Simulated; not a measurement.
# Al10Zr2, a composed functional: a self-consistent calculation at fixed positions

Program: an electronic-structure code (development build), plane waves with its own PAW datasets. The cell is a known structure type with other elements put in, at an estimated volume. It was generated, and needn't be a real material.

## Input

Lengths are in Å, energies in eV and positions fractional. Keys for the starting density, mixing and convergence are left out.

```yaml
crystal:
  lattice:
    - [2.511872, 4.350689, 0.0]
    - [-2.511872, 4.350689, 0.0]
    - [0.0, -2.900459, 8.871796]
  atoms:
    - { symbol: Al, position: [0.583, 0.917, 0.75] }
    - { symbol: Al, position: [0.25, 0.583, 0.75] }
    - { symbol: Al, position: [0.917, 0.25, 0.75] }
    - { symbol: Al, position: [0.417, 0.083, 0.25] }
    - { symbol: Al, position: [0.75, 0.417, 0.25] }
    - { symbol: Al, position: [0.083, 0.75, 0.25] }
    - { symbol: Zr, position: [0.0, 0.0, 0.0] }
    - { symbol: Zr, position: [0.5, 0.5, 0.5] }
    - { symbol: Al, position: [0.167, 0.167, 0.501] }
    - { symbol: Al, position: [0.333, 0.333, 0.999] }
    - { symbol: Al, position: [0.833, 0.833, 0.499] }
    - { symbol: Al, position: [0.667, 0.667, 0.001] }
kpoints:
  mp_grid: { grid: [4, 4, 2], shift: [0.5, 0.5, 0.0] }
magnetization:
  spin_polarized: false
scf:
  occupations: { method: fermi_dirac, width: 0.0162 }
  lower_state_search: "off"
hamiltonian:
  pseudopotentials: { kind: paw }
  xc: { exchange: { rpw86: 0.12, pbe: 0.88 }, correlation: pbesol }
basis:
  ecutwfc: 420
```

## Result

- Free energy: -13801.6889 eV per cell, -1150.1407 eV per atom (its zero depends on the PAW datasets)
- Energy extrapolated to zero smearing: -13801.6843 eV per cell
- Valence electrons: 54
- k-points at the start of the run: 12
- Spin: not polarised

Electrons near each atom are the smooth valence density's integral over a sphere (radii in Å: Al 1.40, Zr 1.40). The spheres may overlap, only waves up to 11 Å⁻¹ are summed, and the values aren't ionic charges.

| Atom | Electrons |
|---|---|
| Al 1 | 2.28 |
| Al 2 | 2.28 |
| Al 3 | 2.28 |
| Al 4 | 2.28 |
| Al 5 | 2.28 |
| Al 6 | 2.28 |
| Zr 7 | 10.37 |
| Zr 8 | 10.37 |
| Al 9 | 2.28 |
| Al 10 | 2.28 |
| Al 11 | 2.28 |
| Al 12 | 2.28 |

Long-wave Fourier components of the smooth valence density, as its integral over the cell times exp(-iG·r), in electrons:

| h k l | d, Å | Re | Im |
|---|---|---|---|
| 0 0 2 | 4.436 | 14.2 | 0.00 |
| 1 1 0 | 4.135 | 13.7 | 0.00 |
| 0 1 -1 | 4.135 | 13.7 | 0.00 |
| 1 0 -1 | 4.135 | 13.7 | 0.00 |
| 0 1 1 | 3.641 | 12.7 | 0.00 |
| 1 1 -2 | 3.641 | 12.7 | 0.00 |
| 1 0 1 | 3.641 | 12.7 | 0.00 |
| 0 1 -3 | 2.643 | 9.38 | 0.00 |
| 1 1 2 | 2.643 | 9.36 | 0.00 |
| 1 0 -3 | 2.643 | 9.38 | 0.00 |
| 1 2 -1 | 2.512 | 9.43 | 0.00 |
| 1 -1 0 | 2.512 | 9.35 | 0.00 |
| 2 1 -1 | 2.512 | 9.43 | 0.00 |
| 1 2 0 | 2.417 | -0.53 | 0.00 |

This state isn't known to be the ground state.
